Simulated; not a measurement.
# Y2In4As4, r2SCAN: a self-consistent calculation at fixed positions

Program: an electronic-structure code (development build), plane waves with its own PAW datasets. The cell is a known structure type with other elements put in, then strained and with its atoms displaced. It was generated, and needn't be a real material.

## Input

Lengths are in Å, energies in eV and positions fractional. Keys for the starting density, mixing and convergence are left out.

```yaml
crystal:
  lattice:
    - [2.182712, 3.614342, 0.034737]
    - [-2.07853, 3.554193, 0.022928]
    - [0.051369, 0.144831, 18.326763]
  atoms:
    - { symbol: "Y", position: [0.992387, 0.081795, 0.508669] }
    - { symbol: "Y", position: [0.007372, 0.016999, 0.992554] }
    - { symbol: In, position: [0.693961, 0.657199, 0.329797] }
    - { symbol: In, position: [0.320602, 0.32099, 0.806781] }
    - { symbol: In, position: [0.715642, 0.671837, 0.175099] }
    - { symbol: In, position: [0.36464, 0.297331, 0.663646] }
    - { symbol: As, position: [0.348035, 0.30695, 0.386187] }
    - { symbol: As, position: [0.628183, 0.661304, 0.891648] }
    - { symbol: As, position: [0.336862, 0.344207, 0.10287] }
    - { symbol: As, position: [0.662515, 0.640221, 0.608383] }
kpoints:
  mp_grid: { grid: [5, 5, 1], shift: [0.0, 0.5, 0.0] }
magnetization:
  spin_polarized: false
scf:
  occupations: { method: fermi_dirac }
  lower_state_search: "off"
hamiltonian:
  pseudopotentials: { kind: paw }
  xc: r2scan
basis:
  ecutwfc: 500
```

## Result

- Free energy: -49630.3288 eV per cell, -4963.0329 eV per atom (its zero depends on the PAW datasets)
- Energy extrapolated to zero smearing: -49630.2313 eV per cell
- Valence electrons: 134
- k-points at the start of the run: 13
- Spin: not polarised

Electrons near each atom are the smooth valence density's integral over a sphere (radii in Å: Y 1.40, In 1.40, As 1.40). The spheres may overlap, only waves up to 11 Å⁻¹ are summed, and the values aren't ionic charges.

| Atom | Electrons |
|---|---|
| Y 1 | 8.76 |
| Y 2 | 8.69 |
| In 3 | 11.52 |
| In 4 | 11.41 |
| In 5 | 11.41 |
| In 6 | 11.63 |
| As 7 | 14.18 |
| As 8 | 14.10 |
| As 9 | 14.12 |
| As 10 | 14.31 |

Long-wave Fourier components of the smooth valence density, as its integral over the cell times exp(-iG·r), in electrons:

| h k l | d, Å | Re | Im |
|---|---|---|---|
| 0 0 1 | 18.325 | -1.82 | 1.42 |
| 0 0 2 | 9.162 | 3.12 | -2.10 |
| 0 0 3 | 6.108 | 3.94 | 0.63 |
| 0 0 4 | 4.581 | -42.0 | -4.53 |
| 1 0 0 | 3.708 | -28.4 | 1.14 |
| 0 0 5 | 3.665 | 4.87 | 6.49 |
| 1 0 1 | 3.644 | 5.74 | -6.25 |
| 1 0 -1 | 3.626 | -3.78 | 2.36 |
| 0 1 0 | 3.617 | -27.2 | -6.68 |
| 1 1 0 | 3.583 | -27.7 | -4.32 |
| 0 1 1 | 3.550 | 3.88 | 5.94 |
| 0 1 -1 | 3.546 | -3.61 | 4.29 |
| 1 1 1 | 3.527 | 4.47 | 6.96 |
| 1 1 -1 | 3.506 | -0.04 | -2.80 |

This state isn't known to be the ground state.
